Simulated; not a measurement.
# CuNaO2, PBE with spin-orbit coupling: a self-consistent calculation at fixed positions

Program: an electronic-structure code (development build), plane waves with its own PAW datasets. The cell is a known structure type with other elements put in, at an estimated volume. It was generated, and needn't be a real material.

## Input

Lengths are in Å, energies in eV and positions fractional. Keys for the starting density, mixing and convergence are left out.

```yaml
crystal:
  lattice:
    - [1.50846477, 2.61273649, 0.0]
    - [-1.50846477, 2.61273649, 0.0]
    - [0.0, -1.74182098, 5.49495174]
  atoms:
    - { symbol: Cu, position: [0.5, 0.5, 0.5], spin: 1, spin_axis: [0.0, -0.30217, 0.95325] }
    - { symbol: Na, position: [0.0, 0.0, 0.0] }
    - { symbol: O, position: [0.235, 0.235, 0.705] }
    - { symbol: O, position: [0.765, 0.765, 0.295] }
kpoints:
  mp_grid: { grid: [7, 7, 4], shift: [0.0, 0.0, 0.0] }
magnetization:
  noncollinear: true
  spin_orbit: true
scf:
  occupations: { method: fermi_dirac, width: 0.0553 }
hamiltonian:
  pseudopotentials: { kind: paw_fr }
  xc: pbe
basis:
  ecutwfc: 420
```

## Result

- Free energy: -9245.3276 eV per cell, -2311.3319 eV per atom (its zero depends on the PAW datasets)
- Energy extrapolated to zero smearing: -9245.3252 eV per cell
- Valence electrons: 40
- k-points at the start of the run: 60
- Spin: spinor wavefunctions
- Total spin moment of the cell: about (0.0, -0.6, 1.9) μB

Electrons near each atom are the smooth valence density's integral over a sphere (radii in Å: Cu 1.40, Na 1.40, O 0.95). The spheres may overlap, only waves up to 11 Å⁻¹ are summed, and the values aren't ionic charges. The spin moments are the program's own, under a smooth weight round each atom that overlaps its neighbours', so an atom can show some of a neighbour's spin and they needn't add up to the total.

| Atom | Electrons | Spin moment (x, y, z), μB |
|---|---|---|
| Cu 1 | 18.76 | 0.00, -0.28, 0.88 |
| Na 2 | 8.49 | 0.00, -0.01, 0.04 |
| O 3 | 5.57 | 0.00, -0.17, 0.53 |
| O 4 | 5.57 | 0.00, -0.17, 0.53 |

Long-wave Fourier components of the smooth valence density, as its integral over the cell times exp(-iG·r), in electrons:

| h k l | d, Å | Re | Im |
|---|---|---|---|
| 0 0 1 | 5.495 | -12.3 | 0.00 |
| 0 0 2 | 2.748 | 13.1 | 0.00 |
| 0 1 0 | 2.580 | -6.38 | 0.00 |
| 1 0 0 | 2.580 | -6.38 | 0.00 |
| 1 1 -1 | 2.580 | -6.38 | 0.00 |
| 0 1 -1 | 2.491 | 11.6 | 0.00 |
| 1 0 -1 | 2.491 | 11.6 | 0.00 |
| 1 1 0 | 2.491 | 11.6 | 0.00 |
| 0 1 1 | 2.207 | 24.2 | 0.00 |
| 1 0 1 | 2.207 | 24.2 | 0.00 |
| 1 1 -2 | 2.207 | 24.2 | 0.00 |
| 1 1 1 | 2.048 | -3.35 | 0.00 |
| 0 1 -2 | 2.048 | -3.35 | 0.00 |
| 1 0 -2 | 2.048 | -3.35 | 0.00 |

This state isn't known to be the ground state.
